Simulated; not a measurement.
# Sr2Pd4Tm4, r2SCAN: a self-consistent calculation at fixed positions

Program: an electronic-structure code (development build), plane waves with its own PAW datasets. The cell is a known structure type with other elements put in, at an estimated volume. It was generated, and needn't be a real material.

## Input

Lengths are in Å, energies in eV and positions fractional. Keys for the starting density, mixing and convergence are left out.

```yaml
crystal:
  lattice:
    - [7.724757, 0.0, 0.0]
    - [0.0, 7.724757, 0.0]
    - [0.0, 0.0, 3.761817]
  atoms:
    - { symbol: Sr, position: [0.0, 0.0, 0.0] }
    - { symbol: Sr, position: [0.5, 0.5, 0.0] }
    - { symbol: Pd, position: [0.377, 0.877, 0.0] }
    - { symbol: Pd, position: [0.123, 0.377, 0.0] }
    - { symbol: Pd, position: [0.623, 0.123, 0.0] }
    - { symbol: Pd, position: [0.877, 0.623, 0.0] }
    - { symbol: Tm, position: [0.1763, 0.6763, 0.5] }
    - { symbol: Tm, position: [0.3237, 0.1763, 0.5] }
    - { symbol: Tm, position: [0.8237, 0.3237, 0.5] }
    - { symbol: Tm, position: [0.6763, 0.8237, 0.5] }
kpoints:
  mp_grid: { grid: [3, 3, 5], shift: [0.5, 0.5, 0.5] }
magnetization:
  spin_polarized: false
scf:
  occupations: { method: fermi_dirac, width: 0.0201 }
  lower_state_search: standard
hamiltonian:
  pseudopotentials: { kind: paw }
  xc: r2scan
basis:
  ecutwfc: 500
```

## Result

- Free energy: -86745.3605 eV per cell, -8674.5361 eV per atom (its zero depends on the PAW datasets)
- Energy extrapolated to zero smearing: -86745.2892 eV per cell
- Valence electrons: 184
- k-points at the start of the run: 23 (the crystal's symmetry wasn't imposed)
- Spin: not polarised

Electrons near each atom are the smooth valence density's integral over a sphere (radii in Å: Sr 1.40, Pd 1.40, Tm 1.40). The spheres may overlap, only waves up to 11 Å⁻¹ are summed, and the values aren't ionic charges.

| Atom | Electrons |
|---|---|
| Sr 1 | 8.18 |
| Sr 2 | 8.18 |
| Pd 3 | 17.43 |
| Pd 4 | 17.43 |
| Pd 5 | 17.43 |
| Pd 6 | 17.43 |
| Tm 7 | 20.93 |
| Tm 8 | 20.93 |
| Tm 9 | 20.93 |
| Tm 10 | 20.93 |

Long-wave Fourier components of the smooth valence density, as its integral over the cell times exp(-iG·r), in electrons:

| h k l | d, Å | Re | Im |
|---|---|---|---|
| 1 1 0 | 5.462 | -33.1 | 0.00 |
| 1 -1 0 | 5.462 | -33.1 | 0.00 |
| 0 2 0 | 3.862 | -29.8 | 0.00 |
| 2 0 0 | 3.862 | -29.8 | 0.00 |
| 0 0 1 | 3.762 | -4.55 | 0.00 |
| 1 2 0 | 3.455 | -12.4 | 0.00 |
| 1 -2 0 | 3.455 | 12.4 | 0.00 |
| 2 1 0 | 3.455 | 12.4 | 0.00 |
| 2 -1 0 | 3.455 | -12.4 | 0.00 |
| 1 1 1 | 3.098 | -2.08 | 0.00 |
| 1 1 -1 | 3.098 | -2.09 | 0.00 |
| 1 -1 1 | 3.098 | -2.08 | 0.00 |
| 1 -1 -1 | 3.098 | -2.09 | 0.00 |
| 2 2 0 | 2.731 | 29.8 | 0.00 |

This state isn't known to be the ground state.
